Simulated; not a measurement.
# FeC2F2Se2, r2SCAN +U: a self-consistent calculation at fixed positions

Program: an electronic-structure code (development build), plane waves with its own PAW datasets. The cell is a known structure type with other elements put in, then strained and with its atoms displaced. It was generated, and needn't be a real material.

## Input

Lengths are in Å, energies in eV and positions fractional. Keys for the starting density, mixing and convergence are left out.

```yaml
crystal:
  lattice:
    - [0.018793, 4.00845, 0.003592]
    - [5.803464, -1.977532, -0.075526]
    - [1.832889, 0.00232, -6.307734]
  atoms:
    - { symbol: Fe, position: [0.981677, 0.995979, 0.002987], spin: 4.0 }
    - { symbol: C, position: [0.761873, 0.514933, 0.782628] }
    - { symbol: C, position: [0.234205, 0.47202, 0.217761] }
    - { symbol: F, position: [0.848884, 0.718221, 0.823483] }
    - { symbol: F, position: [0.134699, 0.277799, 0.189403] }
    - { symbol: Se, position: [0.612147, 0.210337, 0.746362] }
    - { symbol: Se, position: [0.376794, 0.779287, 0.254484] }
kpoints:
  mp_grid: { grid: [5, 3, 3], shift: [0.0, 0.5, 0.0] }
magnetization:
  spin_polarized: true
  magnetic_field: 179.9
scf:
  occupations: { method: fermi_dirac }
hamiltonian:
  pseudopotentials: { kind: paw }
  xc: r2scan
  hubbard:
    projectors: all-electron-ortho-atomic
    sites: [{ species: Fe, l: d, u_eff: 5.03 }]
basis:
  ecutwfc: 500
```

## Result

- Free energy: -17551.3805 eV per cell, -2507.3401 eV per atom (its zero depends on the PAW datasets)
- Energy extrapolated to zero smearing: -17551.3620 eV per cell
- Valence electrons: 70
- k-points at the start of the run: 23
- Spin: collinear
- Total spin moment of the cell: about 0.0 μB

Electrons near each atom are the smooth valence density's integral over a sphere (radii in Å: Fe 1.40, C 1.06, F 0.96, Se 1.40). The spheres may overlap, only waves up to 11 Å⁻¹ are summed, and the values aren't ionic charges. The spin moments are the program's own, from other spheres that don't overlap.

| Atom | Electrons | Spin moment, μB |
|---|---|---|
| Fe 1 | 15.02 | 3.22 |
| C 2 | 4.40 | -0.51 |
| C 3 | 4.89 | -0.42 |
| F 4 | 6.91 | -0.12 |
| F 5 | 7.03 | -0.12 |
| Se 6 | 15.18 | 0.01 |
| Se 7 | 15.15 | 0.02 |

Eigenvalues of the Hubbard occupation matrices (spin up; spin down):

- Fe 1 3d: 0.99 0.99 0.99 1.00 1.00; 0.01 0.02 0.04 0.45 0.98

Long-wave Fourier components of the smooth valence density, as its integral over the cell times exp(-iG·r), in electrons:

| h k l | d, Å | Re | Im |
|---|---|---|---|
| 0 0 1 | 6.284 | 20.4 | -0.45 |
| 0 1 0 | 5.561 | 11.1 | 0.31 |
| 0 1 1 | 4.939 | 26.2 | 1.15 |
| 1 0 0 | 3.782 | 2.13 | 1.20 |
| 1 -1 0 | 3.760 | 0.39 | 1.37 |
| 0 1 -1 | 3.668 | -2.21 | 0.20 |
| 1 0 1 | 3.389 | -13.2 | 0.60 |
| 1 -1 -1 | 3.379 | -10.6 | 1.04 |
| 0 1 2 | 3.158 | 3.32 | 0.32 |
| 0 0 2 | 3.142 | -21.9 | 0.27 |
| 1 0 -1 | 3.110 | 41.5 | 3.10 |
| 1 -1 1 | 3.092 | 39.5 | 0.66 |
| 0 2 1 | 2.871 | 21.8 | 1.05 |
| 0 2 0 | 2.781 | -13.5 | -0.61 |

This state isn't known to be the ground state.
